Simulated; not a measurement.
# K2Sb2O6, PBE: a self-consistent calculation at fixed positions

Program: an electronic-structure code (development build), plane waves with its own PAW datasets. The cell is strained, with displaced atoms. It was generated, and needn't be a real material.

## Input

Lengths are in Å, energies in eV and positions fractional. Keys for the starting density, mixing and convergence are left out.

```yaml
crystal:
  lattice:
    - [2.107347, -5.152741, -0.188086]
    - [2.222372, -2.227151, -4.656836]
    - [4.874724, 5.226816, 0.061873]
  atoms:
    - { symbol: K, position: [0.695875, 0.666849, 0.065621] }
    - { symbol: K, position: [0.304437, 0.335621, 0.937477] }
    - { symbol: Sb, position: [0.332776, 0.830836, 0.481161] }
    - { symbol: Sb, position: [0.650628, 0.18899, 0.509912] }
    - { symbol: O, position: [0.748086, 0.757021, 0.662332] }
    - { symbol: O, position: [0.143264, 0.098366, 0.66469] }
    - { symbol: O, position: [0.433863, 0.463239, 0.662358] }
    - { symbol: O, position: [0.249769, 0.231307, 0.343254] }
    - { symbol: O, position: [0.843532, 0.917591, 0.340946] }
    - { symbol: O, position: [0.581701, 0.517647, 0.346213] }
kpoints:
  mp_grid: { grid: [5, 4, 3], shift: [0.5, 0.0, 0.0] }
magnetization:
  spin_polarized: false
scf:
  occupations: { method: fermi_dirac }
  lower_state_search: "off"
hamiltonian:
  pseudopotentials: { kind: paw }
  xc: pbe
basis:
  ecutwfc: 420
```

## Result

- Free energy: -19447.0344 eV per cell, -1944.7034 eV per atom (its zero depends on the PAW datasets)
- Energy extrapolated to zero smearing: -19447.0343 eV per cell
- Valence electrons: 84
- k-points at the start of the run: 31
- Spin: not polarised

Electrons near each atom are the smooth valence density's integral over a sphere (radii in Å: K 1.40, Sb 1.40, O 0.95). The spheres may overlap, only waves up to 11 Å⁻¹ are summed, and the values aren't ionic charges.

| Atom | Electrons |
|---|---|
| K 1 | 7.89 |
| K 2 | 7.91 |
| Sb 3 | 13.43 |
| Sb 4 | 13.65 |
| O 5 | 5.67 |
| O 6 | 5.59 |
| O 7 | 5.65 |
| O 8 | 5.70 |
| O 9 | 5.62 |
| O 10 | 5.68 |

Long-wave Fourier components of the smooth valence density, as its integral over the cell times exp(-iG·r), in electrons:

| h k l | d, Å | Re | Im |
|---|---|---|---|
| 0 0 1 | 6.262 | -29.9 | -0.39 |
| 1 1 0 | 4.717 | 1.59 | -0.43 |
| 1 0 -1 | 4.585 | 4.21 | -0.20 |
| 0 1 0 | 4.549 | 2.13 | -1.61 |
| 1 1 -1 | 4.412 | -16.1 | 0.71 |
| 0 1 1 | 4.251 | -11.2 | 0.33 |
| 1 0 0 | 4.096 | -19.0 | 0.14 |
| 1 0 -2 | 3.400 | -20.0 | -0.15 |
| 1 1 1 | 3.342 | -17.6 | 0.03 |
| 0 1 -1 | 3.291 | -15.4 | 1.83 |
| 0 0 2 | 3.131 | 13.1 | 1.31 |
| 1 1 -2 | 3.031 | 10.5 | -0.46 |
| 0 1 2 | 2.970 | 9.43 | 0.59 |
| 1 0 1 | 2.855 | 11.6 | 0.22 |

This state isn't known to be the ground state.
